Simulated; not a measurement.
# Se4Al2PbZn, r2SCAN: a self-consistent calculation at fixed positions

Program: an electronic-structure code (development build), plane waves with its own PAW datasets. The cell is a crystal's, with a point defect. It was generated, and needn't be a real material.

## Input

Lengths are in Å, energies in eV and positions fractional. Keys for the starting density, mixing and convergence are left out.

```yaml
crystal:
  lattice:
    - [0.085735, 6.276007, -0.066358]
    - [5.874152, 0.085735, -0.032285]
    - [3.009942, 3.242529, -5.83894]
  atoms:
    - { symbol: Se, position: [0.415792, 0.343141, 0.689392] }
    - { symbol: Se, position: [0.593449, 0.136036, 0.226651] }
    - { symbol: Se, position: [0.893799, 0.912916, 0.677803] }
    - { symbol: Se, position: [0.104468, 0.536579, 0.318519] }
    - { symbol: Al, position: [0.769551, 0.233032, 0.49594] }
    - { symbol: Al, position: [0.494205, 0.52485, 0.992613] }
    - { symbol: Pb, position: [0.034283, 0.941261, 0.091745] }
    - { symbol: Zn, position: [0.292271, 0.826017, 0.67059] }
kpoints:
  mp_grid: { grid: [4, 4, 3], shift: [0.5, 0.0, 0.0] }
magnetization:
  spin_polarized: false
scf:
  occupations: { method: fermi_dirac }
  lower_state_search: "off"
hamiltonian:
  pseudopotentials: { kind: paw }
  xc: r2scan
total_charge: -2
basis:
  ecutwfc: 500
```

## Result

- Free energy: -38226.4589 eV per cell, -4778.3074 eV per atom (its zero depends on the PAW datasets)
- Energy extrapolated to zero smearing: -38226.4156 eV per cell
- Valence electrons: 98
- k-points at the start of the run: 24
- Spin: not polarised

Electrons near each atom are the smooth valence density's integral over a sphere (radii in Å: Se 1.40, Al 1.40, Pb 1.40, Zn 1.40). The spheres may overlap, only waves up to 11 Å⁻¹ are summed, and the values aren't ionic charges.

| Atom | Electrons |
|---|---|
| Se 1 | 15.23 |
| Se 2 | 15.18 |
| Se 3 | 15.34 |
| Se 4 | 15.47 |
| Al 5 | 2.67 |
| Al 6 | 1.99 |
| Pb 7 | 12.24 |
| Zn 8 | 11.18 |

Long-wave Fourier components of the smooth valence density, as its integral over the cell times exp(-iG·r), in electrons:

| h k l | d, Å | Re | Im |
|---|---|---|---|
| 0 0 1 | 5.788 | -10.9 | 2.26 |
| 1 0 1 | 5.564 | 8.28 | -3.95 |
| 1 0 0 | 5.468 | 5.00 | -10.2 |
| 0 1 1 | 5.259 | -0.18 | 4.51 |
| 0 1 0 | 5.215 | 13.5 | 0.14 |
| 1 1 1 | 4.348 | 11.5 | 6.89 |
| 1 -1 0 | 4.228 | -1.02 | -9.20 |
| 1 1 2 | 3.514 | 14.3 | -51.4 |
| 1 1 0 | 3.440 | 12.5 | 39.1 |
| 1 -1 1 | 3.425 | 9.24 | 25.7 |
| 1 -1 -1 | 3.403 | 1.23 | -34.0 |
| 1 0 2 | 3.318 | 9.18 | 6.91 |
| 1 0 -1 | 3.256 | -3.80 | 11.3 |
| 0 1 2 | 3.240 | 1.54 | -18.1 |

This state isn't known to be the ground state.
